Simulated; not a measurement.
# Zn4Ag2Au2, r2SCAN: a self-consistent calculation at fixed positions

Program: an electronic-structure code (development build), plane waves with its own PAW datasets. The cell is strained, with displaced atoms. It was generated, and needn't be a real material.

## Input

Lengths are in Å, energies in eV and positions fractional. Keys for the starting density, mixing and convergence are left out.

```yaml
crystal:
  lattice:
    - [-3.017848, 6.284207, 3.13523]
    - [3.079182, 0.065529, 3.065506]
    - [3.102106, 3.16293, 0.042605]
  atoms:
    - { symbol: Zn, position: [0.126681, 0.371092, 0.27218] }
    - { symbol: Zn, position: [0.622489, 0.895123, 0.242107] }
    - { symbol: Zn, position: [0.380842, 0.144748, 0.745491] }
    - { symbol: Zn, position: [0.869567, 0.617233, 0.769919] }
    - { symbol: Ag, position: [0.008564, 0.025627, 0.985351] }
    - { symbol: Ag, position: [0.50559, 0.487208, 0.999449] }
    - { symbol: Au, position: [0.250078, 0.744027, 0.500636] }
    - { symbol: Au, position: [0.750204, 0.254004, 0.495275] }
kpoints:
  mp_grid: { grid: [3, 5, 5], shift: [0.5, 0.5, 0.5] }
magnetization:
  spin_polarized: false
scf:
  occupations: { method: fermi_dirac }
  lower_state_search: "off"
hamiltonian:
  pseudopotentials: { kind: paw }
  xc: r2scan
basis:
  ecutwfc: 500
```

## Result

- Free energy: -54838.5886 eV per cell, -6854.8236 eV per atom (its zero depends on the PAW datasets)
- Energy extrapolated to zero smearing: -54838.5584 eV per cell
- Valence electrons: 124
- k-points at the start of the run: 38
- Spin: not polarised

Electrons near each atom are the smooth valence density's integral over a sphere (radii in Å: Zn 1.40, Ag 1.40, Au 1.40). The spheres may overlap, only waves up to 11 Å⁻¹ are summed, and the values aren't ionic charges.

| Atom | Electrons |
|---|---|
| Zn 1 | 11.46 |
| Zn 2 | 11.46 |
| Zn 3 | 11.47 |
| Zn 4 | 11.46 |
| Ag 5 | 18.24 |
| Ag 6 | 18.28 |
| Au 7 | 18.03 |
| Au 8 | 18.05 |

Long-wave Fourier components of the smooth valence density, as the integral over the cell of the density times exp(-iG·r), in electrons:

| h k l | d, Å | Re | Im |
|---|---|---|---|
| 1 0 0 | 7.149 | -0.76 | 0.02 |
| 1 0 1 | 3.757 | -0.34 | 3.04 |
| 0 1 1 | 3.741 | 0.81 | -2.12 |
| 0 1 0 | 3.673 | -1.23 | -5.60 |
| 1 1 1 | 3.622 | 1.37 | -1.54 |
| 2 0 0 | 3.574 | 1.42 | -2.50 |
| 0 0 1 | 3.556 | 1.42 | 1.03 |
| 1 -1 0 | 3.522 | 0.95 | 0.01 |
| 2 0 1 | 3.135 | 16.0 | 0.77 |
| 1 -1 -1 | 3.075 | 15.5 | -4.98 |
| 1 1 0 | 3.061 | 15.2 | -0.54 |
| 2 1 1 | 2.884 | 0.97 | -2.05 |
| 2 -1 0 | 2.814 | 1.87 | 1.16 |
| 1 0 -1 | 2.812 | -0.25 | 0.96 |

This state isn't known to be the ground state.
